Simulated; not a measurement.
# TmB2Co3, PBE: a self-consistent calculation at fixed positions

Program: an electronic-structure code (development build), plane waves with its own PAW datasets. The cell matches entry 1510625 of the Crystallography Open Database, at 1.011 times its volume per atom.

## Input

Lengths are in Å, energies in eV and positions fractional. Keys for the starting density, mixing and convergence are left out.

```yaml
crystal:
  lattice:
    - [2.504827, 4.338485, 0.0]
    - [-2.504827, 4.338485, 0.0]
    - [0.0, 0.0, 3.030284]
  atoms:
    - { symbol: Tm, position: [0.0, 0.0, 0.0] }
    - { symbol: B, position: [0.3333, 0.3334, 0.0] }
    - { symbol: B, position: [0.6666, 0.6667, 0.0] }
    - { symbol: Co, position: [0.5, 0.5, 0.5] }
    - { symbol: Co, position: [0.5, 0.0, 0.5] }
    - { symbol: Co, position: [0.0, 0.5, 0.5] }
kpoints:
  mp_grid: { grid: [4, 4, 6], shift: [0.0, 0.0, 0.0] }
magnetization:
  spin_polarized: false
scf:
  occupations: { method: fermi_dirac }
  lower_state_search: "off"
hamiltonian:
  pseudopotentials: { kind: paw }
  xc: pbe
basis:
  ecutwfc: 420
```

## Result

- Free energy: -28604.1593 eV per cell, -4767.3599 eV per atom (its zero depends on the PAW datasets)
- Energy extrapolated to zero smearing: -28603.9031 eV per cell
- Valence electrons: 80
- k-points at the start of the run: 28
- Spin: not polarised

Electrons near each atom are the smooth valence density's integral over a sphere (radii in Å: Tm 1.40, B 1.15, Co 1.39). The spheres may overlap, only waves up to 11 Å⁻¹ are summed, and the values aren't ionic charges.

| Atom | Electrons |
|---|---|
| Tm 1 | 20.96 |
| B 2 | 2.97 |
| B 3 | 2.97 |
| Co 4 | 17.30 |
| Co 5 | 17.30 |
| Co 6 | 17.30 |

Long-wave Fourier components of the smooth valence density, as its integral over the cell times exp(-iG·r), in electrons:

| h k l | d, Å | Re | Im |
|---|---|---|---|
| 0 1 0 | 4.338 | 2.07 | 0.00 |
| 1 0 0 | 4.338 | 2.07 | 0.00 |
| 1 1 0 | 4.338 | 2.07 | 0.00 |
| 0 0 1 | 3.030 | -19.4 | 0.00 |
| 1 -1 0 | 2.505 | 4.47 | 0.00 |
| 1 2 0 | 2.505 | 4.47 | 0.00 |
| 2 1 0 | 2.505 | 4.47 | 0.00 |
| 0 1 1 | 2.484 | 24.2 | 0.00 |
| 0 1 -1 | 2.484 | 24.2 | 0.00 |
| 1 0 1 | 2.484 | 24.2 | 0.00 |
| 1 0 -1 | 2.484 | 24.2 | 0.00 |
| 1 1 1 | 2.484 | 24.2 | 0.00 |
| 1 1 -1 | 2.484 | 24.2 | 0.00 |
| 0 2 0 | 2.169 | 42.4 | 0.00 |

This state isn't known to be the ground state.
